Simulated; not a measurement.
# GeBr2, HSE06: a self-consistent calculation at fixed positions

Program: an electronic-structure code (development build), plane waves with its own PAW datasets. The cell is a known structure type with other elements put in, at an estimated volume. It was generated, and needn't be a real material.

## Input

Lengths are in Å, energies in eV and positions fractional. Keys for the starting density, mixing and convergence are left out.

```yaml
crystal:
  lattice:
    - [1.877041, 3.251126, 0.0]
    - [-1.877041, 3.251126, 0.0]
    - [0.0, 0.0, 6.081068]
  atoms:
    - { symbol: Ge, position: [0.0, 0.0, 0.0] }
    - { symbol: Br, position: [0.3333, 0.3334, 0.25] }
    - { symbol: Br, position: [0.3334, 0.3333, 0.75] }
kpoints:
  mp_grid: { grid: [4, 4, 2], shift: [0, 0, 0] }
magnetization:
  spin_polarized: false
scf:
  occupations: { method: fermi_dirac, width: 0.0296 }
hamiltonian:
  pseudopotentials: { kind: paw }
  xc: hse06
basis:
  ecutwfc: 420
```

## Result

The hybrid ran on the mesh above. Its free energy and density were then corrected to a 6×6×3 mesh, by adding the change that a PBE run showed between the two meshes.

- Free energy: -9866.0257 eV per cell, -3288.6752 eV per atom (its zero depends on the PAW datasets)
- Valence electrons: 28
- k-points at the start of the run: 14
- Spin: not polarised

Electrons near each atom are the smooth valence density's integral over a sphere (radii in Å: Ge 1.40, Br 1.40). The spheres may overlap, only waves up to 11 Å⁻¹ are summed, and the values aren't ionic charges.

| Atom | Electrons |
|---|---|
| Ge 1 | 12.72 |
| Br 2 | 6.22 |
| Br 3 | 6.22 |

Long-wave Fourier components of the smooth valence density, as its integral over the cell times exp(-iG·r), in electrons:

| h k l | d, Å | Re | Im |
|---|---|---|---|
| 0 0 1 | 6.081 | 12.4 | 0.00 |
| 1 0 0 | 3.251 | 6.70 | -5.74 |
| 0 1 0 | 3.251 | 6.70 | -5.74 |
| 1 1 0 | 3.251 | 6.70 | 5.75 |
| 0 0 2 | 3.041 | 3.77 | 0.00 |
| 1 0 1 | 2.867 | 9.35 | -0.09 |
| 1 0 -1 | 2.867 | 9.35 | -0.08 |
| 0 1 1 | 2.867 | 9.35 | -0.08 |
| 0 1 -1 | 2.867 | 9.35 | -0.09 |
| 1 1 1 | 2.867 | 9.35 | 0.08 |
| 1 1 -1 | 2.867 | 9.35 | 0.08 |
| 0 1 2 | 2.221 | 9.21 | 2.13 |
| 0 1 -2 | 2.221 | 9.21 | 2.13 |
| 1 0 2 | 2.221 | 9.21 | 2.13 |

This state isn't known to be the ground state.
